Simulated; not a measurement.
# Cd2Hg2O4, B3LYP: a self-consistent calculation at fixed positions

Program: an electronic-structure code (development build), plane waves with its own PAW datasets. The cell is strained, with displaced atoms. It was generated, and needn't be a real material.

## Input

Lengths are in Å, energies in eV and positions fractional. Keys for the starting density, mixing and convergence are left out.

```yaml
crystal:
  lattice:
    - [2.889561, 5.048757, 0.016332]
    - [2.914263, -1.697071, 0.011431]
    - [0.101602, -0.004632, -5.919532]
  atoms:
    - { symbol: Cd, position: [0.026879, 0.01955, 0.977162] }
    - { symbol: Cd, position: [0.489731, 0.521938, 0.026229] }
    - { symbol: Hg, position: [0.216301, 0.780045, 0.493721] }
    - { symbol: Hg, position: [0.714447, 0.217766, 0.535154] }
    - { symbol: O, position: [0.203016, 0.412483, 0.2133] }
    - { symbol: O, position: [0.657196, 0.035875, 0.219558] }
    - { symbol: O, position: [0.39907, 0.036391, 0.831408] }
    - { symbol: O, position: [0.818272, 0.570724, 0.845399] }
kpoints:
  mp_grid: { grid: [2, 4, 2], shift: [0, 0, 0] }
magnetization:
  spin_polarized: false
scf:
  occupations: { method: fermi_dirac }
hamiltonian:
  pseudopotentials: { kind: paw }
  xc: b3lyp
basis:
  ecutwfc: 420
```

## Result

The hybrid ran on the mesh above. Its free energy and density were then corrected to a 3×5×3 mesh, by adding the change that a BLYP run showed between the two meshes.

- Free energy: -46463.7029 eV per cell, -5807.9629 eV per atom (its zero depends on the PAW datasets)
- Valence electrons: 104
- k-points at the start of the run: 12
- Spin: not polarised

Electrons near each atom are the smooth valence density's integral over a sphere (radii in Å: Cd 1.40, Hg 1.40, O 0.95). The spheres may overlap, only waves up to 11 Å⁻¹ are summed, and the values aren't ionic charges.

| Atom | Electrons |
|---|---|
| Cd 1 | 18.77 |
| Cd 2 | 19.17 |
| Hg 3 | 18.49 |
| Hg 4 | 18.60 |
| O 5 | 5.68 |
| O 6 | 5.64 |
| O 7 | 5.62 |
| O 8 | 5.63 |

Long-wave Fourier components of the smooth valence density, as its integral over the cell times exp(-iG·r), in electrons:

| h k l | d, Å | Re | Im |
|---|---|---|---|
| 0 0 1 | 5.920 | 9.05 | 1.27 |
| 1 0 0 | 5.817 | -4.12 | -2.97 |
| 1 0 1 | 4.160 | -6.53 | 1.04 |
| 1 0 -1 | 4.138 | 4.29 | -5.86 |
| 0 1 0 | 3.372 | 6.18 | -2.35 |
| 0 0 2 | 2.960 | 36.7 | -0.56 |
| 0 1 1 | 2.945 | -5.25 | 4.16 |
| 1 -1 0 | 2.927 | -2.11 | -3.42 |
| 0 1 -1 | 2.915 | -4.49 | -4.63 |
| 2 0 0 | 2.909 | -3.45 | -11.8 |
| 1 1 0 | 2.908 | 36.7 | 2.96 |
| 1 0 2 | 2.643 | 6.26 | 4.21 |
| 1 0 -2 | 2.633 | -1.69 | -11.2 |
| 1 -1 -1 | 2.632 | 30.3 | 6.66 |

This state isn't known to be the ground state.
